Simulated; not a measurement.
# SiRh3Dy, PBE: a self-consistent calculation at fixed positions

Program: an electronic-structure code (development build), plane waves with its own PAW datasets. The cell is a known structure type with other elements put in, then strained and with its atoms displaced. It was generated, and needn't be a real material.

## Input

Lengths are in Å, energies in eV and positions fractional. Keys for the starting density, mixing and convergence are left out.

```yaml
crystal:
  lattice:
    - [4.349901, -0.056133, 0.043991]
    - [-0.056133, 4.335599, -0.04024]
    - [0.043991, -0.04024, 4.430244]
  atoms:
    - { symbol: Si, position: [0.51387, 0.506491, 0.489439] }
    - { symbol: Rh, position: [0.990255, 0.513859, 0.512712] }
    - { symbol: Rh, position: [0.469559, 0.004615, 0.464412] }
    - { symbol: Rh, position: [0.464676, 0.524689, 0.013458] }
    - { symbol: Dy, position: [0.985958, 0.995349, 0.992647] }
kpoints:
  mp_grid: { grid: [4, 4, 4], shift: [0.0, 0.5, 0.5] }
magnetization:
  spin_polarized: false
scf:
  occupations: { method: fermi_dirac }
  lower_state_search: "off"
hamiltonian:
  pseudopotentials: { kind: paw }
  xc: pbe
basis:
  ecutwfc: 420
```

## Result

- Free energy: -30448.4878 eV per cell, -6089.6976 eV per atom (its zero depends on the PAW datasets)
- Energy extrapolated to zero smearing: -30448.0396 eV per cell
- Valence electrons: 75
- k-points at the start of the run: 32
- Spin: not polarised

Electrons near each atom are the smooth valence density's integral over a sphere (radii in Å: Si 1.40, Rh 1.40, Dy 1.40). The spheres may overlap, only waves up to 11 Å⁻¹ are summed, and the values aren't ionic charges.

| Atom | Electrons |
|---|---|
| Si 1 | 5.39 |
| Rh 2 | 16.56 |
| Rh 3 | 16.54 |
| Rh 4 | 16.50 |
| Dy 5 | 17.87 |

Long-wave Fourier components of the smooth valence density, as its integral over the cell times exp(-iG·r), in electrons:

| h k l | d, Å | Re | Im |
|---|---|---|---|
| 0 0 1 | 4.429 | 0.15 | -2.54 |
| 1 0 0 | 4.348 | 0.37 | -3.14 |
| 0 1 0 | 4.334 | 0.08 | 3.43 |
| 1 0 1 | 3.134 | 2.16 | 4.88 |
| 0 1 -1 | 3.126 | 3.47 | 3.11 |
| 1 -1 0 | 3.110 | 2.68 | 0.68 |
| 1 0 -1 | 3.073 | 3.64 | -4.91 |
| 0 1 1 | 3.070 | 3.38 | -0.30 |
| 1 1 0 | 3.031 | 3.02 | 0.57 |
| 1 -1 1 | 2.578 | 37.0 | 8.44 |
| 1 -1 -1 | 2.513 | 36.3 | 6.29 |
| 1 1 1 | 2.503 | 36.4 | 4.07 |
| 1 1 -1 | 2.500 | 37.1 | 2.23 |
| 0 0 2 | 2.215 | 32.1 | 1.73 |

This state isn't known to be the ground state.
